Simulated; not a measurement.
# Ag2Hg4Ti2, PBE: a self-consistent calculation at fixed positions

Program: an electronic-structure code (development build), plane waves with its own PAW datasets. The cell is strained, with displaced atoms. It was generated, and needn't be a real material.

## Input

Lengths are in Å, energies in eV and positions fractional. Keys for the starting density, mixing and convergence are left out.

```yaml
crystal:
  lattice:
    - [4.269625, -0.011586, 0.008941]
    - [-0.011586, 4.278434, -0.040168]
    - [0.017494, -0.078594, 8.389816]
  atoms:
    - { symbol: Ag, position: [0.976234, 0.005014, 0.990829] }
    - { symbol: Ag, position: [0.988469, 0.995232, 0.491393] }
    - { symbol: Hg, position: [0.013579, 0.564911, 0.247192] }
    - { symbol: Hg, position: [0.028547, 0.518907, 0.758543] }
    - { symbol: Hg, position: [0.49013, 0.990182, 0.249654] }
    - { symbol: Hg, position: [0.478999, 0.96727, 0.754189] }
    - { symbol: Ti, position: [0.488419, 0.494791, 0.997756] }
    - { symbol: Ti, position: [0.501362, 0.531296, 0.510805] }
kpoints:
  mp_grid: { grid: [4, 4, 2], shift: [0.5, 0.0, 0.0] }
magnetization:
  spin_polarized: false
scf:
  occupations: { method: fermi_dirac }
  lower_state_search: "off"
hamiltonian:
  pseudopotentials: { kind: paw }
  xc: pbe
basis:
  ecutwfc: 420
```

## Result

- Free energy: -75432.7788 eV per cell, -9429.0974 eV per atom (its zero depends on the PAW datasets)
- Energy extrapolated to zero smearing: -75432.6136 eV per cell
- Valence electrons: 142
- k-points at the start of the run: 16
- Spin: not polarised

Electrons near each atom are the smooth valence density's integral over a sphere (radii in Å: Ag 1.40, Hg 1.40, Ti 1.40). The spheres may overlap, only waves up to 11 Å⁻¹ are summed, and the values aren't ionic charges.

| Atom | Electrons |
|---|---|
| Ag 1 | 18.14 |
| Ag 2 | 18.13 |
| Hg 3 | 18.73 |
| Hg 4 | 18.75 |
| Hg 5 | 18.72 |
| Hg 6 | 18.76 |
| Ti 7 | 10.65 |
| Ti 8 | 10.63 |

Long-wave Fourier components of the smooth valence density, as its integral over the cell times exp(-iG·r), in electrons:

| h k l | d, Å | Re | Im |
|---|---|---|---|
| 0 0 1 | 8.389 | 1.89 | 0.94 |
| 0 1 0 | 4.278 | 13.7 | 13.7 |
| 1 0 0 | 4.270 | 12.2 | -4.32 |
| 0 0 2 | 4.194 | -13.7 | 4.28 |
| 0 1 -1 | 3.840 | -2.76 | -0.57 |
| 1 0 1 | 3.811 | 2.82 | -0.57 |
| 1 0 -1 | 3.799 | -1.83 | 0.96 |
| 0 1 1 | 3.782 | 1.12 | -4.59 |
| 1 -1 0 | 3.030 | -10.0 | 2.23 |
| 0 1 -2 | 3.023 | 9.95 | -11.9 |
| 1 1 0 | 3.014 | -7.81 | 5.98 |
| 1 0 2 | 2.998 | 10.7 | 11.9 |
| 1 0 -2 | 2.986 | 10.7 | 4.13 |
| 0 1 2 | 2.967 | 10.0 | -5.26 |

This state isn't known to be the ground state.
